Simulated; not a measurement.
# Ag4Cd4, r2SCAN: a self-consistent calculation at fixed positions

Program: an electronic-structure code (development build), plane waves with its own PAW datasets. The cell is strained, with displaced atoms. It was generated, and needn't be a real material.

## Input

Lengths are in Å, energies in eV and positions fractional. Keys for the starting density, mixing and convergence are left out.

```yaml
crystal:
  lattice:
    - [6.457466, 3.279814, 0.159598]
    - [-0.066596, 6.692819, 0.185369]
    - [0.033457, 0.092685, 3.279604]
  atoms:
    - { symbol: Ag, position: [0.984676, 0.003613, 0.051514] }
    - { symbol: Ag, position: [0.007927, 0.498394, 0.933605] }
    - { symbol: Ag, position: [0.484385, 0.247556, 0.972494] }
    - { symbol: Ag, position: [0.498014, 0.735022, 0.023401] }
    - { symbol: Cd, position: [0.217904, 0.128594, 0.53071] }
    - { symbol: Cd, position: [0.262284, 0.650704, 0.526673] }
    - { symbol: Cd, position: [0.763674, 0.375006, 0.478967] }
    - { symbol: Cd, position: [0.762272, 0.876551, 0.514155] }
kpoints:
  mp_grid: { grid: [3, 3, 6], shift: [0.5, 0.0, 0.5] }
magnetization:
  spin_polarized: false
scf:
  occupations: { method: gaussian, width: 0.0104 }
  lower_state_search: "off"
hamiltonian:
  pseudopotentials: { kind: paw }
  xc: r2scan
basis:
  ecutwfc: 500
```

## Result

- Free energy: -63488.0547 eV per cell, -7936.0068 eV per atom (its zero depends on the PAW datasets)
- Energy extrapolated to zero smearing: -63488.0546 eV per cell
- Valence electrons: 156
- k-points at the start of the run: 27
- Spin: not polarised

Electrons near each atom are the smooth valence density's integral over a sphere (radii in Å: Ag 1.40, Cd 1.40). The spheres may overlap, only waves up to 11 Å⁻¹ are summed, and the values aren't ionic charges.

| Atom | Electrons |
|---|---|
| Ag 1 | 18.29 |
| Ag 2 | 18.20 |
| Ag 3 | 18.09 |
| Ag 4 | 18.21 |
| Cd 5 | 18.89 |
| Cd 6 | 18.94 |
| Cd 7 | 18.87 |
| Cd 8 | 18.88 |

Long-wave Fourier components of the smooth valence density, as its integral over the cell times exp(-iG·r), in electrons:

| h k l | d, Å | Re | Im |
|---|---|---|---|
| 1 0 0 | 6.489 | 5.16 | -0.81 |
| 0 1 0 | 5.994 | 0.68 | 0.83 |
| 1 1 0 | 5.892 | 4.91 | -3.44 |
| 1 -1 0 | 3.667 | 3.34 | 4.48 |
| 2 1 0 | 3.597 | -5.80 | -3.69 |
| 1 2 0 | 3.342 | -2.20 | 10.8 |
| 0 0 1 | 3.275 | -4.80 | 6.01 |
| 2 0 0 | 3.244 | -2.13 | 5.40 |
| 0 2 0 | 2.997 | -4.42 | -2.38 |
| 1 0 1 | 2.949 | 0.94 | -0.20 |
| 2 2 0 | 2.946 | -2.72 | -6.57 |
| 1 1 1 | 2.938 | -8.56 | -5.80 |
| 0 1 1 | 2.925 | -0.12 | -7.80 |
| 1 0 -1 | 2.899 | -11.2 | -2.32 |

This state isn't known to be the ground state.
